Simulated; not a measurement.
# LiBC4N4, a composed functional: a self-consistent calculation at fixed positions

Program: an electronic-structure code (development build), plane waves with its own PAW datasets. The cell matches entry 4308584 of the Crystallography Open Database, at 1.046 times its volume per atom.

## Input

Lengths are in Å, energies in eV and positions fractional. Keys for the starting density, mixing and convergence are left out.

```yaml
crystal:
  lattice:
    - [5.564338, 0.0, 0.0]
    - [0.0, 5.564338, 0.0]
    - [0.0, 0.0, 5.564338]
  atoms:
    - { symbol: Li, position: [0.5, 0.5, 0.5] }
    - { symbol: B, position: [0.0, 0.0, 0.0] }
    - { symbol: C, position: [0.83314, 0.16686, 0.16686] }
    - { symbol: C, position: [0.16686, 0.16686, 0.83314] }
    - { symbol: C, position: [0.16686, 0.83314, 0.16686] }
    - { symbol: C, position: [0.83314, 0.83314, 0.83314] }
    - { symbol: "N", position: [0.7129, 0.2871, 0.2871] }
    - { symbol: "N", position: [0.2871, 0.2871, 0.7129] }
    - { symbol: "N", position: [0.2871, 0.7129, 0.2871] }
    - { symbol: "N", position: [0.7129, 0.7129, 0.7129] }
kpoints:
  mp_grid: { grid: [3, 3, 3], shift: [0.5, 0.5, 0.5] }
magnetization:
  spin_polarized: false
scf:
  occupations: { method: fermi_dirac }
  lower_state_search: "off"
hamiltonian:
  pseudopotentials: { kind: paw }
  xc:
    exchange: { pbe: { weight: 1.0, kappa: 0.606, mu: 0.1606 } }
    correlation: { pbe: { weight: 1.0, beta: 0.0504 } }
basis:
  ecutwfc: 420
```

## Result

- Free energy: -2870.4132 eV per cell, -287.0413 eV per atom (its zero depends on the PAW datasets)
- Energy extrapolated to zero smearing: -2870.4132 eV per cell
- Valence electrons: 42
- k-points at the start of the run: 4
- Spin: not polarised

Electrons near each atom are the smooth valence density's integral over a sphere (radii in Å: Li 1.40, B 1.15, C 1.06, N 1.02). The spheres may overlap, only waves up to 11 Å⁻¹ are summed, and the values aren't ionic charges.

| Atom | Electrons |
|---|---|
| Li 1 | 3.21 |
| B 2 | 3.81 |
| C 3 | 4.72 |
| C 4 | 4.72 |
| C 5 | 4.72 |
| C 6 | 4.72 |
| N 7 | 5.27 |
| N 8 | 5.27 |
| N 9 | 5.27 |
| N 10 | 5.27 |

Long-wave Fourier components of the smooth valence density, as its integral over the cell times exp(-iG·r), in electrons:

| h k l | d, Å | Re | Im |
|---|---|---|---|
| 0 0 1 | 5.564 | 2.26 | 0.00 |
| 0 1 0 | 5.564 | 2.26 | 0.00 |
| 1 0 0 | 5.564 | 2.26 | 0.00 |
| 0 1 1 | 3.935 | 7.61 | 0.00 |
| 0 1 -1 | 3.935 | 7.61 | 0.00 |
| 1 0 1 | 3.935 | 7.61 | 0.00 |
| 1 0 -1 | 3.935 | 7.61 | 0.00 |
| 1 1 0 | 3.935 | 7.61 | 0.00 |
| 1 -1 0 | 3.935 | 7.61 | 0.00 |
| 1 1 1 | 3.213 | 0.60 | -19.3 |
| 1 1 -1 | 3.213 | 0.60 | 19.3 |
| 1 -1 1 | 3.213 | 0.60 | 19.3 |
| 1 -1 -1 | 3.213 | 0.60 | -19.3 |
| 0 0 2 | 2.782 | -12.2 | 0.00 |

This state isn't known to be the ground state.
